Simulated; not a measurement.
# RbBH4, a composed functional: a self-consistent calculation at fixed positions

Program: an electronic-structure code (development build), plane waves with its own PAW datasets. The cell is strained, with displaced atoms. It was generated, and needn't be a real material.

## Input

Lengths are in Å, energies in eV and positions fractional. Keys for the starting density, mixing and convergence are left out.

```yaml
crystal:
  lattice:
    - [2.671684, 2.469595, -0.074671]
    - [2.878316, -2.685629, 0.050152]
    - [0.017859, 0.095054, -3.905754]
  atoms:
    - { symbol: Rb, position: [0.999313, 0.004237, 0.012184] }
    - { symbol: B, position: [0.507388, 0.482548, 0.4931] }
    - { symbol: H, position: [0.503137, 0.260286, 0.664468] }
    - { symbol: H, position: [0.509848, 0.739145, 0.667583] }
    - { symbol: H, position: [0.255835, 0.514505, 0.33416] }
    - { symbol: H, position: [0.741411, 0.506056, 0.307312] }
kpoints:
  mp_grid: { grid: [5, 5, 5], shift: [0.5, 0.5, 0.0] }
magnetization:
  spin_polarized: false
scf:
  occupations: { method: fermi_dirac }
  lower_state_search: "off"
hamiltonian:
  pseudopotentials: { kind: paw }
  xc: { exchange: r2scan, correlation: pbe }
basis:
  ecutwfc: 500
```

## Result

- Free energy: -3499.8748 eV per cell, -583.3125 eV per atom (its zero depends on the PAW datasets)
- Energy extrapolated to zero smearing: -3499.8748 eV per cell
- Valence electrons: 16
- k-points at the start of the run: 63
- Spin: not polarised

Electrons near each atom are the smooth valence density's integral over a sphere (radii in Å: Rb 1.40, B 1.15, H 0.66). The spheres may overlap, only waves up to 11 Å⁻¹ are summed, and the values aren't ionic charges.

| Atom | Electrons |
|---|---|
| Rb 1 | 7.54 |
| B 2 | 4.02 |
| H 3 | 0.88 |
| H 4 | 0.82 |
| H 5 | 0.88 |
| H 6 | 0.90 |

Long-wave Fourier components of the smooth valence density, as its integral over the cell times exp(-iG·r), in electrons:

| h k l | d, Å | Re | Im |
|---|---|---|---|
| 0 1 0 | 3.925 | 1.66 | -0.25 |
| 0 0 1 | 3.902 | 1.85 | -0.57 |
| 1 0 0 | 3.626 | 1.54 | 0.18 |
| 0 1 -1 | 2.808 | 5.76 | -0.95 |
| 1 1 0 | 2.768 | 5.28 | -0.02 |
| 0 1 1 | 2.728 | 5.57 | 0.97 |
| 1 0 1 | 2.714 | 5.59 | -1.31 |
| 1 0 -1 | 2.602 | 5.20 | 1.33 |
| 1 -1 0 | 2.569 | 4.61 | -0.07 |
| 1 1 1 | 2.271 | 1.68 | -0.48 |
| 1 1 -1 | 2.245 | 1.75 | 0.06 |
| 1 -1 1 | 2.196 | 1.61 | -0.04 |
| 1 -1 -1 | 2.099 | 1.51 | 0.25 |
| 0 2 0 | 1.962 | 2.19 | -0.09 |

This state isn't known to be the ground state.
